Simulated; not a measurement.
# Si2DyAu2, LDA +U with spin-orbit coupling: a self-consistent calculation at fixed positions

Program: an electronic-structure code (development build), plane waves with its own PAW datasets. The cell matches entry 1510391 of the Crystallography Open Database, at 0.973 times its volume per atom.

## Input

Lengths are in Å, energies in eV and positions fractional. Keys for the starting density, mixing and convergence are left out.

```yaml
crystal:
  lattice:
    - [0.0, 4.17897, 0.0]
    - [4.17897, 0.0, 0.0]
    - [2.089485, 2.089485, -5.02804]
  atoms:
    - { symbol: Si, position: [0.39, 0.39, 0.22] }
    - { symbol: Si, position: [0.61, 0.61, 0.78] }
    - { symbol: Dy, position: [0.0, 0.0, 0.0] }
    - { symbol: Au, position: [0.75, 0.25, 0.5] }
    - { symbol: Au, position: [0.25, 0.75, 0.5] }
kpoints:
  mp_grid: { grid: [5, 5, 4], shift: [0.5, 0.5, 0.5] }
magnetization:
  noncollinear: true
  spin_orbit: true
scf:
  occupations: { method: fermi_dirac, width: 0.1112 }
hamiltonian:
  pseudopotentials: { kind: paw_fr }
  xc: lda
  hubbard:
    projectors: all-electron-ortho-atomic
    sites: [{ species: Dy, l: f, u_eff: 7.74 }]
basis:
  ecutwfc: 420
```

## Result

- Free energy: -37420.9622 eV per cell, -7484.1924 eV per atom (its zero depends on the PAW datasets)
- Energy extrapolated to zero smearing: -37420.9362 eV per cell
- Valence electrons: 66
- k-points at the start of the run: 30
- Spin: spinor wavefunctions, with every site's spin moment under 0.01 μB

Electrons near each atom are the smooth valence density's integral over a sphere (radii in Å: Si 1.40, Dy 1.40, Au 1.40). The spheres may overlap, only waves up to 11 Å⁻¹ are summed, and the values aren't ionic charges.

| Atom | Electrons |
|---|---|
| Si 1 | 3.77 |
| Si 2 | 3.77 |
| Dy 3 | 18.04 |
| Au 4 | 18.12 |
| Au 5 | 18.12 |

Eigenvalues of the Hubbard occupation matrices (spin and orbital together):

- Dy 3 4f: 0.00 0.00 0.00 0.00 0.98 0.98 0.98 0.98 0.99 0.99 0.99 0.99 0.99 0.99

Long-wave Fourier components of the smooth valence density, as its integral over the cell times exp(-iG·r), in electrons:

| h k l | d, Å | Re | Im |
|---|---|---|---|
| 0 0 1 | 5.028 | -14.0 | 0.00 |
| 0 1 0 | 3.859 | 12.0 | 0.00 |
| 0 1 1 | 3.859 | 12.0 | 0.00 |
| 1 0 0 | 3.859 | 12.0 | 0.00 |
| 1 0 1 | 3.859 | 12.0 | 0.00 |
| 1 1 1 | 2.955 | -8.37 | 0.00 |
| 1 -1 0 | 2.955 | -8.37 | 0.00 |
| 0 1 2 | 2.615 | 12.1 | 0.00 |
| 0 1 -1 | 2.615 | 12.1 | 0.00 |
| 1 0 2 | 2.615 | 12.1 | 0.00 |
| 1 0 -1 | 2.615 | 12.1 | 0.00 |
| 1 1 0 | 2.548 | 31.3 | 0.00 |
| 1 1 2 | 2.548 | 31.3 | 0.00 |
| 1 -1 1 | 2.548 | 31.3 | 0.00 |

A later search on this cell and these settings reached a lower state, so the state above isn't the ground state. An open f shell has many self-consistent states, and a run often ends in a higher one.
